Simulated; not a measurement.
# OBC2H, r2SCAN: a self-consistent calculation at fixed positions

Program: an electronic-structure code (development build), plane waves with its own PAW datasets. The system is an isolated atom, molecule or cluster in a periodic box.

## Input

Lengths are in Å, energies in eV and positions fractional. Keys for the starting density, mixing and convergence are left out.

```yaml
crystal:
  lattice:
    - [12.77321, 0.0, 0.0]
    - [0.0, 10.481437, 0.0]
    - [0.0, 0.0, 13.358986]
  atoms:
    - { symbol: O, position: [0.617937984, 0.546376762, 0.643000542], spin: 1.0 }
    - { symbol: B, position: [0.532836915, 0.524670731, 0.566572318], spin: 0.0 }
    - { symbol: C, position: [0.454900797, 0.505178322, 0.497645284], spin: 0.0 }
    - { symbol: C, position: [0.382062016, 0.485001081, 0.430589086], spin: 1.0 }
    - { symbol: H, position: [0.40057834, 0.453623238, 0.356999458], spin: 0.0 }
kpoints:
  mp_grid: { grid: [1, 1, 1], shift: [0.0, 0.0, 0.0] }
magnetization:
  spin_polarized: true
scf:
  occupations: { method: gaussian, width: 0.0189 }
hamiltonian:
  pseudopotentials: { kind: paw }
  xc: r2scan
basis:
  ecutwfc: 500
```

## Result

- Free energy: -1238.5472 eV per cell, -247.7094 eV per atom (its zero depends on the PAW datasets)
- Energy extrapolated to zero smearing: -1238.5472 eV per cell
- Valence electrons: 18
- k-points at the start of the run: 1
- Spin: collinear, with every site's spin moment under 0.01 μB

Electrons near each atom are the smooth valence density's integral over a sphere (radii in Å: O 0.95, B 1.15, C 1.06, H 0.66). The spheres may overlap, only waves up to 11 Å⁻¹ are summed, and the values aren't ionic charges.

| Atom | Electrons |
|---|---|
| O 1 | 5.49 |
| B 2 | 3.43 |
| C 3 | 4.42 |
| C 4 | 4.19 |
| H 5 | 0.85 |

Long-wave Fourier components of the smooth valence density, as its integral over the cell times exp(-iG·r), in electrons:

| h k l | d, Å | Re | Im |
|---|---|---|---|
| 0 0 1 | 13.359 | -14.3 | 3.58 |
| 1 0 0 | 12.773 | -14.4 | 0.51 |
| 0 1 0 | 10.481 | -16.8 | 1.69 |
| 1 0 1 | 9.232 | 6.68 | -2.09 |
| 1 0 -1 | 9.232 | 16.5 | 3.42 |
| 0 1 1 | 8.246 | 11.5 | -4.34 |
| 0 1 -1 | 8.246 | 15.2 | 2.19 |
| 1 1 0 | 8.103 | 11.9 | -1.70 |
| 1 -1 0 | 8.103 | 15.1 | 0.93 |
| 1 1 1 | 6.928 | -3.90 | 1.95 |
| 1 1 -1 | 6.928 | -15.8 | -1.62 |
| 1 -1 1 | 6.928 | -8.70 | 1.70 |
| 1 -1 -1 | 6.928 | -15.1 | -4.82 |
| 0 0 2 | 6.679 | 5.94 | -3.77 |

This state isn't known to be the ground state.
